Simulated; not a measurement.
# Ba2Ti2O6, r2SCAN +U: a self-consistent calculation at fixed positions

Program: an electronic-structure code (development build), plane waves with its own PAW datasets. The cell matches entry 9014645 of the Crystallography Open Database, at 1.014 times its volume per atom.

## Input

Lengths are in Å, energies in eV and positions fractional. Keys for the starting density, mixing and convergence are left out.

```yaml
crystal:
  lattice:
    - [-4.00467742, 2.85055059, 2.85884029]
    - [0.0, -2.85055059, 2.85884029]
    - [-4.00467742, -2.85055059, -2.85884029]
  atoms:
    - { symbol: Ba, position: [0.0, 0.0, 0.0] }
    - { symbol: Ba, position: [0.5, 0.0, 0.5] }
    - { symbol: Ti, position: [0.0062, 0.5124, 0.4938] }
    - { symbol: Ti, position: [0.5062, 0.5124, 0.9938] }
    - { symbol: O, position: [0.2437, 0.4874, 0.7563] }
    - { symbol: O, position: [0.7437, 0.4874, 0.2563] }
    - { symbol: O, position: [0.00262, 0.99184, 0.49738] }
    - { symbol: O, position: [0.50262, 0.99184, 0.99738] }
    - { symbol: O, position: [0.24592, 0.50524, 0.25408] }
    - { symbol: O, position: [0.74592, 0.50524, 0.75408] }
kpoints:
  mp_grid: { grid: [3, 5, 3], shift: [0.0, 0.0, 0.0] }
magnetization:
  spin_polarized: false
scf:
  occupations: { method: cold, width: 0.0253 }
hamiltonian:
  pseudopotentials: { kind: paw }
  xc: r2scan
  hubbard:
    projectors: atomic
    sites: [{ species: Ti, l: d, u: 2.75, j: 0.71 }]
basis:
  ecutwfc: 500
```

## Result

- Free energy: -20362.9730 eV per cell, -2036.2973 eV per atom (its zero depends on the PAW datasets)
- Energy extrapolated to zero smearing: -20362.9730 eV per cell
- Valence electrons: 80
- k-points at the start of the run: 16
- Spin: not polarised

Electrons near each atom are the smooth valence density's integral over a sphere (radii in Å: Ba 1.40, Ti 1.40, O 0.95). The spheres may overlap, only waves up to 11 Å⁻¹ are summed, and the values aren't ionic charges.

| Atom | Electrons |
|---|---|
| Ba 1 | 7.43 |
| Ba 2 | 7.43 |
| Ti 3 | 11.56 |
| Ti 4 | 11.56 |
| O 5 | 5.74 |
| O 6 | 5.74 |
| O 7 | 5.74 |
| O 8 | 5.74 |
| O 9 | 5.74 |
| O 10 | 5.74 |

Eigenvalues of the Hubbard occupation matrices (for one spin):

- Ti 3 3d: 0.29 0.29 0.29 0.46 0.46
- Ti 4 3d: 0.29 0.29 0.29 0.46 0.46

Long-wave Fourier components of the smooth valence density, as its integral over the cell times exp(-iG·r), in electrons:

| h k l | d, Å | Re | Im |
|---|---|---|---|
| 0 1 0 | 4.037 | -16.9 | 1.42 |
| 1 0 -1 | 4.037 | -16.9 | 1.42 |
| 1 0 1 | 4.005 | -17.0 | 0.00 |
| 1 1 -1 | 2.859 | 10.8 | -1.12 |
| 1 -1 -1 | 2.851 | 11.1 | 0.00 |
| 0 0 2 | 2.843 | 11.0 | 2.53 |
| 1 1 1 | 2.843 | 11.0 | -2.53 |
| 1 -1 1 | 2.843 | 11.0 | 2.53 |
| 2 0 0 | 2.843 | 11.0 | -2.53 |
| 0 1 -2 | 2.327 | 14.5 | 3.25 |
| 2 1 0 | 2.327 | 14.5 | 3.25 |
| 0 1 2 | 2.322 | 14.3 | 0.00 |
| 2 -1 0 | 2.322 | 14.3 | 0.00 |
| 0 2 0 | 2.019 | 29.9 | -0.25 |

This state isn't known to be the ground state.
